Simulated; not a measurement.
# N8, PBE: a self-consistent calculation at fixed positions

Program: an electronic-structure code (development build), plane waves with its own PAW datasets. The cell is strained, with displaced atoms. It was generated, and needn't be a real material.

## Input

Lengths are in Å, energies in eV and positions fractional. Keys for the starting density, mixing and convergence are left out.

```yaml
crystal:
  lattice:
    - [5.59753598, 0.05200705, -0.04418564]
    - [0.05200705, 5.64669507, -0.00568602]
    - [-0.04418564, -0.00568602, 5.74677786]
  atoms:
    - { symbol: "N", position: [0.0494741, 0.05315728, 0.04903205] }
    - { symbol: "N", position: [0.44714692, 0.95033014, 0.54733687] }
    - { symbol: "N", position: [0.55234457, 0.46378187, 0.93654546] }
    - { symbol: "N", position: [0.95519929, 0.54256933, 0.44415057] }
    - { symbol: "N", position: [0.93619879, 0.93753644, 0.94510225] }
    - { symbol: "N", position: [0.55885202, 0.05970635, 0.4483403] }
    - { symbol: "N", position: [0.45101409, 0.54215846, 0.06464427] }
    - { symbol: "N", position: [0.05022801, 0.45038065, 0.56625231] }
kpoints:
  mp_grid: { grid: [3, 3, 3], shift: [0.5, 0.5, 0.0] }
magnetization:
  spin_polarized: false
scf:
  occupations: { method: methfessel_paxton, width: 0.014 }
  lower_state_search: "off"
hamiltonian:
  pseudopotentials: { kind: paw }
  xc: pbe
basis:
  ecutwfc: 420
```

## Result

- Free energy: -3070.8868 eV per cell, -383.8608 eV per atom (its zero depends on the PAW datasets)
- Energy extrapolated to zero smearing: -3070.8868 eV per cell
- Valence electrons: 40
- k-points at the start of the run: 14
- Spin: not polarised

Electrons near each atom are the smooth valence density's integral over a sphere (radii in Å: N 1.02). The spheres may overlap, only waves up to 11 Å⁻¹ are summed, and the values aren't ionic charges.

| Atom | Electrons |
|---|---|
| N 1 | 5.57 |
| N 2 | 5.69 |
| N 3 | 5.81 |
| N 4 | 5.88 |
| N 5 | 5.57 |
| N 6 | 5.69 |
| N 7 | 5.81 |
| N 8 | 5.88 |

Long-wave Fourier components of the smooth valence density, as its integral over the cell times exp(-iG·r), in electrons:

| h k l | d, Å | Re | Im |
|---|---|---|---|
| 0 0 1 | 5.746 | -0.12 | 0.28 |
| 0 1 0 | 5.646 | -0.53 | -0.05 |
| 1 0 0 | 5.596 | 0.03 | 0.47 |
| 1 0 -1 | 4.041 | 0.30 | -0.07 |
| 0 1 -1 | 4.031 | -0.03 | 0.80 |
| 0 1 1 | 4.024 | -0.22 | 0.48 |
| 1 1 0 | 4.012 | -0.17 | 0.45 |
| 1 0 1 | 3.978 | 0.00 | 0.74 |
| 1 -1 0 | 3.938 | 0.10 | 0.33 |
| 1 1 -1 | 3.309 | 22.7 | 0.22 |
| 1 1 1 | 3.271 | 22.7 | -0.33 |
| 1 -1 -1 | 3.263 | 23.7 | -0.02 |
| 1 -1 1 | 3.234 | 23.6 | 0.16 |
| 0 0 2 | 2.873 | 18.6 | 0.00 |

This state isn't known to be the ground state.
